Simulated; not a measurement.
# Ce2Ag2, PBE: a self-consistent calculation at fixed positions

Program: an electronic-structure code (development build), plane waves with its own PAW datasets. The cell is a known structure type with other elements put in, at an estimated volume. It was generated, and needn't be a real material.

## Input

Lengths are in Å, energies in eV and positions fractional. Keys for the starting density, mixing and convergence are left out.

```yaml
crystal:
  lattice:
    - [0.0, 6.10426184, 6.10426184]
    - [3.05213092, 0.0, 3.05213092]
    - [3.05213092, 3.05213092, 0.0]
  atoms:
    - { symbol: Ce, position: [0.0, 0.0, 0.0] }
    - { symbol: Ce, position: [0.5, 0.0, 0.0] }
    - { symbol: Ag, position: [0.25, 0.5, 0.5] }
    - { symbol: Ag, position: [0.75, 0.5, 0.5] }
kpoints:
  mp_grid: { grid: [3, 5, 5], shift: [0.0, 0.0, 0.0] }
magnetization:
  spin_polarized: true
scf:
  occupations: { method: fermi_dirac }
hamiltonian:
  pseudopotentials: { kind: paw }
  xc: pbe
basis:
  ecutwfc: 420
```

## Result

- Free energy: -28331.8094 eV per cell, -7082.9524 eV per atom (its zero depends on the PAW datasets)
- Energy extrapolated to zero smearing: -28331.5430 eV per cell
- Valence electrons: 62
- k-points at the start of the run: 24
- Spin: collinear
- Total spin moment of the cell: about 2.8 μB

Electrons near each atom are the smooth valence density's integral over a sphere (radii in Å: Ce 1.40, Ag 1.40). The spheres may overlap, only waves up to 11 Å⁻¹ are summed, and the values aren't ionic charges. The spin moments are the program's own, from other spheres that don't overlap.

| Atom | Electrons | Spin moment, μB |
|---|---|---|
| Ce 1 | 9.31 | 1.04 |
| Ce 2 | 9.31 | 1.04 |
| Ag 3 | 18.18 | 0.05 |
| Ag 4 | 18.18 | 0.05 |

Long-wave Fourier components of the smooth valence density, as its integral over the cell times exp(-iG·r), in electrons:

| h k l | d, Å | Re | Im |
|---|---|---|---|
| 0 0 1 | 3.524 | -16.4 | 0.00 |
| 0 1 0 | 3.524 | -16.4 | 0.00 |
| 2 0 0 | 3.524 | -16.4 | 0.00 |
| 2 1 1 | 3.524 | -16.4 | 0.00 |
| 0 1 1 | 3.052 | 34.8 | 0.00 |
| 2 0 1 | 3.052 | 34.9 | 0.00 |
| 2 1 0 | 3.052 | 34.9 | 0.00 |
| 0 1 -1 | 2.158 | 22.6 | 0.00 |
| 2 0 -1 | 2.158 | 22.6 | 0.00 |
| 2 1 2 | 2.158 | 22.6 | 0.00 |
| 2 2 1 | 2.158 | 22.6 | 0.00 |
| 2 -1 0 | 2.158 | 22.6 | 0.00 |
| 4 1 1 | 2.158 | 22.6 | 0.00 |
| 0 1 2 | 1.841 | -12.6 | 0.00 |

This state isn't known to be the ground state. An open f shell has many self-consistent states, and a run often ends in a higher one.
